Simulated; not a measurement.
# Hf4Si4Pd4, PBE: a self-consistent calculation at fixed positions

Program: an electronic-structure code (development build), plane waves with its own PAW datasets. The cell is a slab in vacuum. It was generated, and needn't be a real material.

## Input

Lengths are in Å, energies in eV and positions fractional. Keys for the starting density, mixing and convergence are left out.

```yaml
crystal:
  lattice:
    - [7.615957, 0.0, 0.0]
    - [0.014143, -7.590785, 0.0]
    - [0.0, 0.0, 11.509542]
  atoms:
    - { symbol: Hf, position: [0.190103, 0.120039, 0.140581] }
    - { symbol: Hf, position: [0.676065, 0.648079, 0.113229] }
    - { symbol: Hf, position: [0.332362, 0.683434, 0.277213] }
    - { symbol: Hf, position: [0.817586, 0.269366, 0.250258] }
    - { symbol: Si, position: [0.609651, 0.250036, 0.053978] }
    - { symbol: Si, position: [0.140312, 0.423201, 0.188427] }
    - { symbol: Si, position: [0.869088, 0.88456, 0.193213] }
    - { symbol: Si, position: [0.379733, 0.794548, 0.03083] }
    - { symbol: Pd, position: [0.551662, 0.001183, 0.168357] }
    - { symbol: Pd, position: [0.08614, 0.711041, 0.06408] }
    - { symbol: Pd, position: [0.940175, 0.359962, 0.018612] }
    - { symbol: Pd, position: [0.438483, 0.327116, 0.205515] }
kpoints:
  mp_grid: { grid: [3, 3, 1], shift: [0.0, 0.0, 0.0] }
magnetization:
  spin_polarized: false
scf:
  occupations: { method: fermi_dirac }
  lower_state_search: "off"
hamiltonian:
  pseudopotentials: { kind: paw }
  xc: pbe
basis:
  ecutwfc: 420
```

## Result

- Free energy: -93313.3095 eV per cell, -7776.1091 eV per atom (its zero depends on the PAW datasets)
- Energy extrapolated to zero smearing: -93313.1240 eV per cell
- Valence electrons: 192
- k-points at the start of the run: 5
- Spin: not polarised

Electrons near each atom are the smooth valence density's integral over a sphere (radii in Å: Hf 1.40, Si 1.40, Pd 1.40). The spheres may overlap, only waves up to 11 Å⁻¹ are summed, and the values aren't ionic charges.

| Atom | Electrons |
|---|---|
| Hf 1 | 23.92 |
| Hf 2 | 23.86 |
| Hf 3 | 23.73 |
| Hf 4 | 23.76 |
| Si 5 | 3.43 |
| Si 6 | 3.70 |
| Si 7 | 3.23 |
| Si 8 | 3.25 |
| Pd 9 | 17.45 |
| Pd 10 | 17.27 |
| Pd 11 | 17.18 |
| Pd 12 | 17.60 |

Long-wave Fourier components of the smooth valence density, as its integral over the cell times exp(-iG·r), in electrons:

| h k l | d, Å | Re | Im |
|---|---|---|---|
| 0 0 1 | 11.509 | 87.3 | -135 |
| 1 0 0 | 7.616 | -6.01 | -3.56 |
| 0 1 0 | 7.591 | -14.8 | -10.1 |
| 1 0 1 | 6.351 | 6.93 | 24.1 |
| 1 0 -1 | 6.351 | 18.2 | -15.9 |
| 0 1 1 | 6.337 | -17.0 | 3.00 |
| 0 1 -1 | 6.337 | 5.72 | -5.46 |
| 0 0 2 | 5.755 | -40.4 | -81.5 |
| 1 1 0 | 5.381 | 9.86 | -30.3 |
| 1 -1 0 | 5.371 | -21.4 | 4.86 |
| 1 1 1 | 4.875 | -36.7 | -36.6 |
| 1 1 -1 | 4.875 | -5.63 | -4.89 |
| 1 -1 1 | 4.867 | 8.60 | -3.64 |
| 1 -1 -1 | 4.867 | -6.80 | -24.2 |

This state isn't known to be the ground state.
